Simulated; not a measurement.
# FeHf7O16, r2SCAN +U: a self-consistent calculation at fixed positions

Program: an electronic-structure code (development build), plane waves with its own PAW datasets. The cell is a crystal's, with a point defect. It was generated, and needn't be a real material.

## Input

Lengths are in Å, energies in eV and positions fractional. Keys for the starting density, mixing and convergence are left out.

```yaml
crystal:
  lattice:
    - [0.0, 5.11954788, 5.11954788]
    - [5.11954788, 0.0, 5.11954788]
    - [5.11954788, 5.11954788, 0.0]
  atoms:
    - { symbol: Fe, position: [0.0, 0.0, 0.0], spin: 5.0 }
    - { symbol: Hf, position: [0.0, 0.0, 0.5] }
    - { symbol: Hf, position: [0.0, 0.5, 0.0] }
    - { symbol: Hf, position: [0.0, 0.5, 0.5] }
    - { symbol: Hf, position: [0.5, 0.0, 0.0] }
    - { symbol: Hf, position: [0.5, 0.0, 0.5] }
    - { symbol: Hf, position: [0.5, 0.5, 0.0] }
    - { symbol: Hf, position: [0.5, 0.5, 0.5] }
    - { symbol: O, position: [0.125703257, 0.125703257, 0.125703257] }
    - { symbol: O, position: [0.125703257, 0.125703257, 0.622890229] }
    - { symbol: O, position: [0.125703257, 0.622890229, 0.125703257] }
    - { symbol: O, position: [0.125, 0.625, 0.625] }
    - { symbol: O, position: [0.622890229, 0.125703257, 0.125703257] }
    - { symbol: O, position: [0.625, 0.125, 0.625] }
    - { symbol: O, position: [0.625, 0.625, 0.125] }
    - { symbol: O, position: [0.625, 0.625, 0.625] }
    - { symbol: O, position: [0.375, 0.375, 0.375] }
    - { symbol: O, position: [0.375, 0.375, 0.875] }
    - { symbol: O, position: [0.375, 0.875, 0.375] }
    - { symbol: O, position: [0.377109771, 0.874296743, 0.874296743] }
    - { symbol: O, position: [0.875, 0.375, 0.375] }
    - { symbol: O, position: [0.874296743, 0.377109771, 0.874296743] }
    - { symbol: O, position: [0.874296743, 0.874296743, 0.377109771] }
    - { symbol: O, position: [0.874296743, 0.874296743, 0.874296743] }
kpoints:
  mp_grid: { grid: [3, 3, 3], shift: [0.0, 0.0, 0.0] }
magnetization:
  spin_polarized: true
scf:
  occupations: { method: fermi_dirac }
hamiltonian:
  pseudopotentials: { kind: paw }
  xc: r2scan
  hubbard:
    projectors: all-electron-ortho-atomic
    sites: [{ species: Fe, l: d, u_eff: 6.15 }]
basis:
  ecutwfc: 500
total_charge: -1
```

## Result

- Free energy: -123736.7829 eV per cell, -5155.6993 eV per atom (its zero depends on the PAW datasets)
- Energy extrapolated to zero smearing: -123736.7829 eV per cell
- Valence electrons: 295
- k-points at the start of the run: 4
- Spin: collinear

Electrons near each atom are the smooth valence density's integral over a sphere (radii in Å: Fe 1.40, Hf 1.40, O 0.95). The spheres may overlap, only waves up to 11 Å⁻¹ are summed, and the values aren't ionic charges. The spin moments are the program's own, from other spheres that don't overlap.

| Atom | Electrons | Spin moment, μB |
|---|---|---|
| Fe 1 | 14.85 | 4.24 |
| Hf 2 | 24.04 | 0.00 |
| Hf 3 | 24.04 | 0.00 |
| Hf 4 | 24.04 | 0.00 |
| Hf 5 | 24.04 | 0.00 |
| Hf 6 | 24.04 | 0.00 |
| Hf 7 | 24.04 | 0.00 |
| Hf 8 | 24.03 | 0.00 |
| O 9 | 5.81 | 0.06 |
| O 10 | 5.81 | 0.06 |
| O 11 | 5.81 | 0.06 |
| O 12 | 5.85 | 0.01 |
| O 13 | 5.81 | 0.06 |
| O 14 | 5.85 | 0.01 |
| O 15 | 5.85 | 0.01 |
| O 16 | 5.85 | 0.01 |
| O 17 | 5.85 | 0.01 |
| O 18 | 5.85 | 0.01 |
| O 19 | 5.85 | 0.01 |
| O 20 | 5.81 | 0.06 |
| O 21 | 5.85 | 0.01 |
| O 22 | 5.81 | 0.06 |
| O 23 | 5.81 | 0.06 |
| O 24 | 5.81 | 0.06 |

Eigenvalues of the Hubbard occupation matrices (spin up; spin down):

- Fe 1 3d: 0.99 0.99 0.99 1.00 1.00; 0.03 0.03 0.19 0.19 0.19

Long-wave Fourier components of the smooth valence density, as its integral over the cell times exp(-iG·r), in electrons:

| h k l | d, Å | Re | Im |
|---|---|---|---|
| 0 0 1 | 5.912 | -8.81 | 0.00 |
| 0 1 0 | 5.912 | -8.81 | 0.00 |
| 1 0 0 | 5.912 | -8.81 | 0.00 |
| 1 1 1 | 5.912 | -8.81 | 0.00 |
| 0 1 1 | 5.120 | -8.70 | 0.00 |
| 1 0 1 | 5.120 | -8.70 | 0.00 |
| 1 1 0 | 5.120 | -8.70 | 0.00 |
| 0 1 -1 | 3.620 | -7.12 | 0.00 |
| 1 0 -1 | 3.620 | -7.12 | 0.00 |
| 1 1 2 | 3.620 | -7.12 | 0.00 |
| 1 2 1 | 3.620 | -7.12 | 0.00 |
| 1 -1 0 | 3.620 | -7.12 | 0.00 |
| 2 1 1 | 3.620 | -7.12 | 0.00 |
| 0 1 2 | 3.087 | -6.50 | 0.00 |

This state isn't known to be the ground state.
